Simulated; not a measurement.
# Zn2C2O6, r2SCAN: a self-consistent calculation at fixed positions

Program: an electronic-structure code (development build), plane waves with its own PAW datasets. The cell matches entry 9000099 of the Crystallography Open Database, at 0.971 times its volume per atom.

## Input

Lengths are in Å, energies in eV and positions fractional. Keys for the starting density, mixing and convergence are left out.

```yaml
crystal:
  lattice:
    - [4.606628, 0.0, 0.0]
    - [-2.303314, 3.989464, 0.0]
    - [-2.303314, 1.329821, 4.95863]
  atoms:
    - { symbol: Zn, position: [0.0, 0.0, 0.0] }
    - { symbol: Zn, position: [0.5, 0.5, 0.5] }
    - { symbol: C, position: [0.25, 0.75, 0.75] }
    - { symbol: C, position: [0.75, 0.25, 0.25] }
    - { symbol: O, position: [0.5264, 0.75, 0.75] }
    - { symbol: O, position: [0.25, 0.0264, 0.75] }
    - { symbol: O, position: [0.9736, 0.4736, 0.75] }
    - { symbol: O, position: [0.4736, 0.25, 0.25] }
    - { symbol: O, position: [0.75, 0.9736, 0.25] }
    - { symbol: O, position: [0.0264, 0.5264, 0.25] }
kpoints:
  mp_grid: { grid: [5, 5, 4], shift: [0.0, 0.0, 0.0] }
magnetization:
  spin_polarized: false
scf:
  occupations: { method: fermi_dirac }
  lower_state_search: "off"
hamiltonian:
  pseudopotentials: { kind: paw }
  xc: r2scan
basis:
  ecutwfc: 500
```

## Result

- Free energy: -10566.2699 eV per cell, -1056.6270 eV per atom (its zero depends on the PAW datasets)
- Energy extrapolated to zero smearing: -10566.2699 eV per cell
- Valence electrons: 68
- k-points at the start of the run: 33
- Spin: not polarised

Electrons near each atom are the smooth valence density's integral over a sphere (radii in Å: Zn 1.40, C 1.06, O 0.95). The spheres may overlap, only waves up to 11 Å⁻¹ are summed, and the values aren't ionic charges.

| Atom | Electrons |
|---|---|
| Zn 1 | 11.45 |
| Zn 2 | 11.45 |
| C 3 | 6.10 |
| C 4 | 6.10 |
| O 5 | 6.05 |
| O 6 | 6.05 |
| O 7 | 6.05 |
| O 8 | 6.05 |
| O 9 | 6.05 |
| O 10 | 6.05 |

Long-wave Fourier components of the smooth valence density, as its integral over the cell times exp(-iG·r), in electrons:

| h k l | d, Å | Re | Im |
|---|---|---|---|
| 0 1 1 | 3.516 | 6.94 | 0.00 |
| 1 -1 0 | 3.516 | 6.94 | 0.00 |
| 1 0 -1 | 3.516 | 6.94 | 0.00 |
| 1 0 1 | 2.720 | 25.0 | 0.00 |
| 0 1 -1 | 2.720 | 25.0 | 0.00 |
| 1 -1 -2 | 2.720 | 25.0 | 0.00 |
| 0 0 2 | 2.479 | -11.4 | 0.00 |
| 1 1 0 | 2.303 | 7.90 | 0.00 |
| 1 -2 -1 | 2.303 | 7.90 | 0.00 |
| 2 -1 -1 | 2.303 | 7.90 | 0.00 |
| 1 1 1 | 2.089 | 14.9 | 0.00 |
| 2 -1 0 | 2.089 | -14.9 | 0.00 |
| 1 1 -1 | 2.089 | -14.9 | 0.00 |
| 1 -2 0 | 2.089 | 14.9 | 0.00 |

This state isn't known to be the ground state.
